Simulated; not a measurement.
# Zn2Li2, a composed functional: a self-consistent calculation at fixed positions

Program: an electronic-structure code (development build), plane waves with its own PAW datasets. The cell is strained, with displaced atoms. It was generated, and needn't be a real material.

## Input

Lengths are in Å, energies in eV and positions fractional. Keys for the starting density, mixing and convergence are left out.

```yaml
crystal:
  lattice:
    - [0.065913, 3.074661, 3.031535]
    - [3.114053, 0.002426, 3.095022]
    - [3.115048, 3.139143, 0.001431]
  atoms:
    - { symbol: Zn, position: [0.497353, 0.472597, 0.510497] }
    - { symbol: Zn, position: [0.768971, 0.832416, 0.710302] }
    - { symbol: Li, position: [0.014521, 0.981256, 0.979781] }
    - { symbol: Li, position: [0.301585, 0.275293, 0.168597] }
kpoints:
  mp_grid: { grid: [5, 5, 5], shift: [0.0, 0.0, 0.0] }
magnetization:
  spin_polarized: false
scf:
  occupations: { method: gaussian, width: 0.0132 }
  lower_state_search: "off"
hamiltonian:
  pseudopotentials: { kind: paw }
  xc: { exchange: { rpbe: 0.68, pbe: 0.32 }, correlation: pbe }
basis:
  ecutwfc: 420
```

## Result

- Free energy: -7056.1487 eV per cell, -1764.0372 eV per atom (its zero depends on the PAW datasets)
- Energy extrapolated to zero smearing: -7056.1487 eV per cell
- Valence electrons: 30
- k-points at the start of the run: 63
- Spin: not polarised

Electrons near each atom are the smooth valence density's integral over a sphere (radii in Å: Zn 1.40, Li 1.40). The spheres may overlap, only waves up to 11 Å⁻¹ are summed, and the values aren't ionic charges.

| Atom | Electrons |
|---|---|
| Zn 1 | 11.33 |
| Zn 2 | 11.35 |
| Li 3 | 2.88 |
| Li 4 | 2.85 |

Long-wave Fourier components of the smooth valence density, as its integral over the cell times exp(-iG·r), in electrons:

| h k l | d, Å | Re | Im |
|---|---|---|---|
| 1 1 1 | 3.587 | -10.7 | -7.30 |
| 0 0 1 | 3.584 | -8.42 | 8.04 |
| 0 1 0 | 3.583 | -2.78 | 4.61 |
| 1 0 0 | 3.486 | -6.65 | 6.77 |
| 1 0 1 | 3.105 | 0.09 | -1.83 |
| 0 1 1 | 3.080 | 0.33 | 2.98 |
| 1 1 0 | 3.062 | 1.74 | 7.61 |
| 1 1 2 | 2.211 | 16.4 | 0.65 |
| 0 1 -1 | 2.203 | 14.3 | -4.10 |
| 1 2 1 | 2.195 | 13.7 | -3.16 |
| 1 -1 0 | 2.163 | 15.9 | 0.99 |
| 2 1 1 | 2.158 | 15.6 | -2.69 |
| 1 0 -1 | 2.149 | 15.5 | -3.32 |
| 1 0 2 | 1.887 | -3.25 | -3.55 |

This state isn't known to be the ground state.
